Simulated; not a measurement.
# Ir4Dy4Si4C, PBE: a self-consistent calculation at fixed positions

Program: an electronic-structure code (development build), plane waves with its own PAW datasets. The cell is a crystal's, with a point defect. It was generated, and needn't be a real material.

## Input

Lengths are in Å, energies in eV and positions fractional. Keys for the starting density, mixing and convergence are left out.

```yaml
crystal:
  lattice:
    - [7.102366, 0.001694, 0.000146]
    - [0.001042, 4.368472, -0.00166]
    - [0.000159, -0.002945, 7.735454]
  atoms:
    - { symbol: Ir, position: [0.168957, 0.257312, 0.070357] }
    - { symbol: Ir, position: [0.31541, 0.72566, 0.55718] }
    - { symbol: Ir, position: [0.661895, 0.253399, 0.441059] }
    - { symbol: Ir, position: [0.826877, 0.716443, 0.937505] }
    - { symbol: Dy, position: [0.011205, 0.250269, 0.684873] }
    - { symbol: Dy, position: [0.481991, 0.747667, 0.209746] }
    - { symbol: Dy, position: [0.507653, 0.24428, 0.810729] }
    - { symbol: Dy, position: [0.000261, 0.723174, 0.306815] }
    - { symbol: Si, position: [0.267185, 0.261831, 0.365163] }
    - { symbol: Si, position: [0.255005, 0.728838, 0.855211] }
    - { symbol: Si, position: [0.762681, 0.269312, 0.129782] }
    - { symbol: Si, position: [0.743857, 0.734539, 0.637073] }
    - { symbol: C, position: [0.641162, 0.825188, 0.480209] }
kpoints:
  mp_grid: { grid: [3, 4, 3], shift: [0.0, 0.0, 0.5] }
magnetization:
  spin_polarized: false
scf:
  occupations: { method: fermi_dirac }
  lower_state_search: "off"
hamiltonian:
  pseudopotentials: { kind: paw }
  xc: pbe
basis:
  ecutwfc: 420
```

## Result

- Free energy: -92946.9154 eV per cell, -7149.7627 eV per atom (its zero depends on the PAW datasets)
- Energy extrapolated to zero smearing: -92945.3956 eV per cell
- Valence electrons: 168
- k-points at the start of the run: 19
- Spin: not polarised

Electrons near each atom are the smooth valence density's integral over a sphere (radii in Å: Ir 1.40, Dy 1.40, Si 1.40, C 1.06). The spheres may overlap, only waves up to 11 Å⁻¹ are summed, and the values aren't ionic charges.

| Atom | Electrons |
|---|---|
| Ir 1 | 15.85 |
| Ir 2 | 16.01 |
| Ir 3 | 16.20 |
| Ir 4 | 15.87 |
| Dy 5 | 17.94 |
| Dy 6 | 18.02 |
| Dy 7 | 17.95 |
| Dy 8 | 17.97 |
| Si 9 | 3.55 |
| Si 10 | 3.42 |
| Si 11 | 3.36 |
| Si 12 | 4.76 |
| C 13 | 4.38 |

Long-wave Fourier components of the smooth valence density, as its integral over the cell times exp(-iG·r), in electrons:

| h k l | d, Å | Re | Im |
|---|---|---|---|
| 0 0 1 | 7.736 | -6.57 | -2.20 |
| 1 0 0 | 7.102 | -2.09 | -0.52 |
| 1 0 1 | 5.232 | 1.66 | -0.02 |
| 1 0 -1 | 5.231 | 6.39 | -1.40 |
| 0 1 0 | 4.369 | -7.55 | 2.24 |
| 0 0 2 | 3.868 | -8.65 | 2.00 |
| 0 1 -1 | 3.805 | -32.6 | -5.10 |
| 0 1 1 | 3.803 | 30.0 | -2.20 |
| 1 1 0 | 3.722 | -4.65 | 0.13 |
| 1 -1 0 | 3.720 | -3.68 | 1.41 |
| 2 0 0 | 3.551 | 23.2 | -4.60 |
| 1 0 2 | 3.397 | -24.4 | -2.24 |
| 1 0 -2 | 3.397 | 24.3 | 10.1 |
| 1 1 -1 | 3.355 | -28.7 | -2.10 |

This state isn't known to be the ground state.
